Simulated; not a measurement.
# Lu2, PBE: a self-consistent calculation at fixed positions

Program: an electronic-structure code (development build), plane waves with its own PAW datasets. The system is an isolated atom, molecule or cluster in a periodic box.

## Input

Lengths are in Å, energies in eV and positions fractional. Keys for the starting density, mixing and convergence are left out.

```yaml
crystal:
  lattice:
    - [8.787857, 0.0, 0.0]
    - [0.0, 10.757691, 0.0]
    - [0.0, 0.0, 7.815442]
  atoms:
    - { symbol: Lu, position: [0.175605, 0.05159, 0.240112] }
    - { symbol: Lu, position: [0.080606, 0.300557, 0.439213] }
kpoints:
  mp_grid: { grid: [1, 1, 1], shift: [0.0, 0.0, 0.0] }
magnetization:
  spin_polarized: false
scf:
  occupations: { method: fermi_dirac }
  lower_state_search: "off"
hamiltonian:
  pseudopotentials: { kind: paw }
  xc: pbe
basis:
  ecutwfc: 420
```

## Result

- Free energy: -29458.0271 eV per cell, -14729.0135 eV per atom (its zero depends on the PAW datasets)
- Energy extrapolated to zero smearing: -29457.8631 eV per cell
- Valence electrons: 50
- k-points at the start of the run: 1
- Spin: not polarised

Electrons near each atom are the smooth valence density's integral over a sphere (radii in Å: Lu 1.40). The spheres may overlap, only waves up to 11 Å⁻¹ are summed, and the values aren't ionic charges.

| Atom | Electrons |
|---|---|
| Lu 1 | 22.68 |
| Lu 2 | 22.68 |

Long-wave Fourier components of the smooth valence density, as its integral over the cell times exp(-iG·r), in electrons:

| h k l | d, Å | Re | Im |
|---|---|---|---|
| 0 1 0 | 10.758 | 15.3 | -30.5 |
| 1 0 0 | 8.788 | 31.2 | -32.4 |
| 0 0 1 | 7.815 | -20.1 | -31.8 |
| 1 1 0 | 6.806 | -13.4 | -37.9 |
| 1 -1 0 | 6.806 | 20.5 | 6.38 |
| 0 1 1 | 6.323 | -7.53 | 0.75 |
| 0 1 -1 | 6.323 | 22.8 | 37.8 |
| 1 0 1 | 5.840 | -40.8 | -8.38 |
| 1 0 -1 | 5.840 | 6.37 | 25.8 |
| 0 2 0 | 5.379 | -0.31 | -0.41 |
| 1 1 1 | 5.133 | -11.8 | 15.0 |
| 1 1 -1 | 5.133 | 41.2 | 9.34 |
| 1 -1 1 | 5.133 | -9.92 | -37.0 |
| 1 -1 -1 | 5.133 | 4.08 | -3.48 |

This state isn't known to be the ground state.
